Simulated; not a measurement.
# Sc6Ir2C8, LDA: a self-consistent calculation at fixed positions

Program: an electronic-structure code (development build), plane waves with its own PAW datasets. The cell is a known structure type with other elements put in, at an estimated volume. It was generated, and needn't be a real material.

## Input

Lengths are in Å, energies in eV and positions fractional. Keys for the starting density, mixing and convergence are left out.

```yaml
crystal:
  lattice:
    - [0.0, 4.445493, 0.0]
    - [6.349572, -2.222747, 0.0]
    - [1.698657, 0.0, -6.343923]
  atoms:
    - { symbol: Sc, position: [0.5, 0.0, 0.0] }
    - { symbol: Sc, position: [0.5, 0.0, 0.5] }
    - { symbol: Sc, position: [0.18917, 0.37834, 0.9095] }
    - { symbol: Sc, position: [0.81083, 0.62166, 0.0905] }
    - { symbol: Sc, position: [0.19093, 0.38186, 0.4083] }
    - { symbol: Sc, position: [0.80907, 0.61814, 0.5917] }
    - { symbol: Ir, position: [0.99973, 0.99946, 0.73824] }
    - { symbol: Ir, position: [0.00027, 0.00054, 0.26176] }
    - { symbol: C, position: [0.7887, 0.2574, 0.685] }
    - { symbol: C, position: [0.5313, 0.7426, 0.315] }
    - { symbol: C, position: [0.2113, 0.7426, 0.315] }
    - { symbol: C, position: [0.4687, 0.2574, 0.685] }
    - { symbol: C, position: [0.5289, 0.7404, 0.815] }
    - { symbol: C, position: [0.7885, 0.2596, 0.185] }
    - { symbol: C, position: [0.4711, 0.2596, 0.185] }
    - { symbol: C, position: [0.2115, 0.7404, 0.815] }
kpoints:
  mp_grid: { grid: [4, 3, 3], shift: [0.5, 0.5, 0.5] }
magnetization:
  spin_polarized: false
scf:
  occupations: { method: cold, width: 0.0205 }
  lower_state_search: "off"
hamiltonian:
  pseudopotentials: { kind: paw }
  xc: lda
basis:
  ecutwfc: 420
```

## Result

- Free energy: -37814.3063 eV per cell, -2363.3941 eV per atom (its zero depends on the PAW datasets)
- Energy extrapolated to zero smearing: -37814.3061 eV per cell
- Valence electrons: 132
- k-points at the start of the run: 18
- Spin: not polarised

Electrons near each atom are the smooth valence density's integral over a sphere (radii in Å: Sc 1.40, Ir 1.40, C 1.06). The spheres may overlap, only waves up to 11 Å⁻¹ are summed, and the values aren't ionic charges.

| Atom | Electrons |
|---|---|
| Sc 1 | 10.07 |
| Sc 2 | 10.17 |
| Sc 3 | 9.97 |
| Sc 4 | 9.97 |
| Sc 5 | 10.00 |
| Sc 6 | 10.00 |
| Ir 7 | 16.35 |
| Ir 8 | 16.35 |
| C 9 | 4.18 |
| C 10 | 4.18 |
| C 11 | 4.18 |
| C 12 | 4.18 |
| C 13 | 4.19 |
| C 14 | 4.19 |
| C 15 | 4.19 |
| C 16 | 4.19 |

Long-wave Fourier components of the smooth valence density, as its integral over the cell times exp(-iG·r), in electrons:

| h k l | d, Å | Re | Im |
|---|---|---|---|
| 0 0 1 | 6.344 | -2.13 | 0.00 |
| 0 1 0 | 6.133 | 19.5 | 0.00 |
| 0 1 1 | 5.121 | -1.97 | 0.00 |
| 1 0 0 | 4.179 | 12.4 | 0.00 |
| 1 -1 0 | 4.179 | 12.4 | 0.00 |
| 0 1 -1 | 3.931 | -1.73 | 0.00 |
| 1 0 1 | 3.641 | -1.66 | 0.00 |
| 1 -1 -1 | 3.641 | -1.66 | 0.00 |
| 1 -1 1 | 3.357 | -1.41 | 0.00 |
| 1 0 -1 | 3.357 | -1.41 | 0.00 |
| 0 1 2 | 3.172 | -12.4 | 0.00 |
| 0 0 2 | 3.172 | -9.76 | 0.00 |
| 0 2 1 | 3.092 | -1.82 | 0.00 |
| 0 2 0 | 3.067 | 15.9 | 0.00 |

This state isn't known to be the ground state.
